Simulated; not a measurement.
# Y2Si4, PBE: a self-consistent calculation at fixed positions

Program: an electronic-structure code (development build), plane waves with its own PAW datasets. The cell is a known structure type with other elements put in, at an estimated volume. It was generated, and needn't be a real material.

## Input

Lengths are in Å, energies in eV and positions fractional. Keys for the starting density, mixing and convergence are left out.

```yaml
crystal:
  lattice:
    - [2.253908, 3.903881, 0.0]
    - [-2.253908, 3.903881, 0.0]
    - [0.0, 0.0, 7.285983]
  atoms:
    - { symbol: "Y", position: [0.0, 0.0, 0.25] }
    - { symbol: "Y", position: [0.0, 0.0, 0.75] }
    - { symbol: Si, position: [0.3333, 0.3334, 0.04106] }
    - { symbol: Si, position: [0.6666, 0.6667, 0.54106] }
    - { symbol: Si, position: [0.3333, 0.3334, 0.45894] }
    - { symbol: Si, position: [0.6667, 0.6667, 0.95894] }
kpoints:
  mp_grid: { grid: [5, 5, 3], shift: [0.0, 0.0, 0.5] }
magnetization:
  spin_polarized: false
scf:
  occupations: { method: fermi_dirac }
  lower_state_search: "off"
hamiltonian:
  pseudopotentials: { kind: paw }
  xc: pbe
basis:
  ecutwfc: 420
```

## Result

- Free energy: -10242.0135 eV per cell, -1707.0023 eV per atom (its zero depends on the PAW datasets)
- Energy extrapolated to zero smearing: -10241.9355 eV per cell
- Valence electrons: 38
- k-points at the start of the run: 24
- Spin: not polarised

Electrons near each atom are the smooth valence density's integral over a sphere (radii in Å: Y 1.40, Si 1.40). The spheres may overlap, only waves up to 11 Å⁻¹ are summed, and the values aren't ionic charges.

| Atom | Electrons |
|---|---|
| Y 1 | 8.89 |
| Y 2 | 8.89 |
| Si 3 | 3.17 |
| Si 4 | 3.17 |
| Si 5 | 3.17 |
| Si 6 | 3.17 |

Long-wave Fourier components of the smooth valence density, as its integral over the cell times exp(-iG·r), in electrons:

| h k l | d, Å | Re | Im |
|---|---|---|---|
| 0 1 0 | 3.904 | 9.79 | 0.00 |
| 1 0 0 | 3.904 | 9.79 | 0.00 |
| 1 1 0 | 3.904 | 9.79 | 0.00 |
| 0 0 2 | 3.643 | -6.98 | 0.00 |
| 0 1 1 | 3.441 | -1.30 | 0.00 |
| 0 1 -1 | 3.441 | 1.30 | 0.00 |
| 1 0 1 | 3.441 | -1.30 | 0.00 |
| 1 0 -1 | 3.441 | 1.30 | 0.00 |
| 1 1 1 | 3.441 | 1.30 | 0.00 |
| 1 1 -1 | 3.441 | -1.30 | 0.00 |
| 0 1 2 | 2.663 | -10.1 | 0.00 |
| 0 1 -2 | 2.663 | -10.1 | 0.00 |
| 1 0 2 | 2.663 | -10.1 | 0.00 |
| 1 0 -2 | 2.663 | -10.1 | 0.00 |

This state isn't known to be the ground state.
